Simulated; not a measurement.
# Ir2Nb2, a composed functional: a self-consistent calculation at fixed positions

Program: an electronic-structure code (development build), plane waves with its own PAW datasets. The cell is strained, with displaced atoms. It was generated, and needn't be a real material.

## Input

Lengths are in Å, energies in eV and positions fractional. Keys for the starting density, mixing and convergence are left out.

```yaml
crystal:
  lattice:
    - [4.066802, -0.01821, 0.028396]
    - [-0.01821, 4.110322, 0.000211]
    - [0.027239, 0.000203, 3.989895]
  atoms:
    - { symbol: Ir, position: [0.932275, 0.018116, 0.9828] }
    - { symbol: Nb, position: [0.021329, 0.48053, 0.532541] }
    - { symbol: Nb, position: [0.468225, 0.969246, 0.446424] }
    - { symbol: Ir, position: [0.451906, 0.546927, 0.034763] }
kpoints:
  mp_grid: { grid: [3, 3, 3], shift: [0, 0, 0] }
magnetization:
  spin_polarized: false
scf:
  occupations: { method: fermi_dirac }
hamiltonian:
  pseudopotentials: { kind: paw }
  xc:
    exchange: pbe
    correlation: pbe
    exx: { coeff: 0.391, omega: 0.304 }
basis:
  ecutwfc: 420
```

## Result

The hybrid ran on the mesh above. Its free energy and density were then corrected to a 5×5×5 mesh, by adding the change that a PBE run showed between the two meshes.

- Free energy: -32988.5052 eV per cell, -8247.1263 eV per atom (its zero depends on the PAW datasets)
- Valence electrons: 60
- k-points at the start of the run: 14
- Spin: not polarised

Electrons near each atom are the smooth valence density's integral over a sphere (radii in Å: Ir 1.40, Nb 1.40). The spheres may overlap, only waves up to 11 Å⁻¹ are summed, and the values aren't ionic charges.

| Atom | Electrons |
|---|---|
| Ir 1 | 16.13 |
| Nb 2 | 11.40 |
| Nb 3 | 11.54 |
| Ir 4 | 16.25 |

Long-wave Fourier components of the smooth valence density, as its integral over the cell times exp(-iG·r), in electrons:

| h k l | d, Å | Re | Im |
|---|---|---|---|
| 0 1 0 | 4.110 | 0.39 | 2.88 |
| 1 0 0 | 4.066 | -0.45 | -1.53 |
| 0 0 1 | 3.990 | 7.72 | -2.48 |
| 1 -1 0 | 2.904 | 3.53 | 12.1 |
| 1 1 0 | 2.878 | 6.40 | 0.64 |
| 1 0 1 | 2.868 | -1.81 | 9.54 |
| 0 1 1 | 2.863 | 2.09 | 0.85 |
| 0 1 -1 | 2.862 | -0.47 | 1.59 |
| 1 0 -1 | 2.828 | 0.75 | -3.09 |
| 1 -1 1 | 2.359 | 21.7 | 6.67 |
| 1 1 1 | 2.345 | 22.1 | 3.60 |
| 1 -1 -1 | 2.337 | 20.8 | 6.54 |
| 1 1 -1 | 2.323 | 23.4 | 4.25 |
| 0 2 0 | 2.055 | 17.9 | -2.32 |

This state isn't known to be the ground state.
